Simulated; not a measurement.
# Ga4YSc, PBEsol with spin-orbit coupling: a self-consistent calculation at fixed positions

Program: an electronic-structure code (development build), plane waves with its own PAW datasets. The cell is a known structure type with other elements put in, then strained and with its atoms displaced. It was generated, and needn't be a real material.

## Input

Lengths are in Å, energies in eV and positions fractional. Keys for the starting density, mixing and convergence are left out.

```yaml
crystal:
  lattice:
    - [4.378733, 0.070331, -0.134972]
    - [-2.128458, 3.766391, -0.051121]
    - [-0.214852, -0.218009, 6.940652]
  atoms:
    - { symbol: Ga, position: [0.65698, 0.346666, 0.229438] }
    - { symbol: Ga, position: [0.659299, 0.381811, 0.772844] }
    - { symbol: Ga, position: [0.337331, 0.663989, 0.303423] }
    - { symbol: Ga, position: [0.391086, 0.709989, 0.719927] }
    - { symbol: "Y", position: [0.021116, 0.017644, 0.001472] }
    - { symbol: Sc, position: [0.010316, 0.038032, 0.484772] }
kpoints:
  mp_grid: { grid: [5, 5, 3], shift: [0.0, 0.5, 0.5] }
magnetization:
  noncollinear: true
  spin_orbit: true
scf:
  occupations: { method: fermi_dirac, width: 0.0414 }
hamiltonian:
  pseudopotentials: { kind: paw_fr }
  xc: pbesol
basis:
  ecutwfc: 420
```

## Result

- Free energy: -20883.4034 eV per cell, -3480.5672 eV per atom (its zero depends on the PAW datasets)
- Energy extrapolated to zero smearing: -20883.3929 eV per cell
- Valence electrons: 74
- k-points at the start of the run: 38
- Spin: spinor wavefunctions, with every site's spin moment under 0.01 μB

Electrons near each atom are the smooth valence density's integral over a sphere (radii in Å: Ga 1.40, Y 1.40, Sc 1.40). The spheres may overlap, only waves up to 11 Å⁻¹ are summed, and the values aren't ionic charges.

| Atom | Electrons |
|---|---|
| Ga 1 | 12.19 |
| Ga 2 | 12.24 |
| Ga 3 | 12.21 |
| Ga 4 | 12.22 |
| Y 5 | 8.97 |
| Sc 6 | 9.54 |

Long-wave Fourier components of the smooth valence density, as its integral over the cell times exp(-iG·r), in electrons:

| h k l | d, Å | Re | Im |
|---|---|---|---|
| 0 0 1 | 6.921 | -3.26 | -0.58 |
| 1 0 0 | 3.837 | -10.2 | 0.58 |
| 0 1 0 | 3.795 | -7.20 | 0.82 |
| 1 -1 0 | 3.741 | -0.50 | -0.08 |
| 1 0 -1 | 3.481 | 2.63 | 9.05 |
| 0 0 2 | 3.461 | -22.6 | 4.01 |
| 0 1 -1 | 3.417 | 2.58 | -5.53 |
| 1 -1 -1 | 3.321 | 0.57 | -9.68 |
| 1 -1 1 | 3.262 | 0.74 | -6.75 |
| 0 1 1 | 3.245 | -3.37 | -5.30 |
| 1 0 1 | 3.242 | -1.30 | 2.50 |
| 1 0 -2 | 2.684 | 26.2 | -4.58 |
| 0 1 -2 | 2.639 | 27.0 | -1.37 |
| 1 -1 -2 | 2.568 | 21.6 | 3.13 |

This state isn't known to be the ground state.
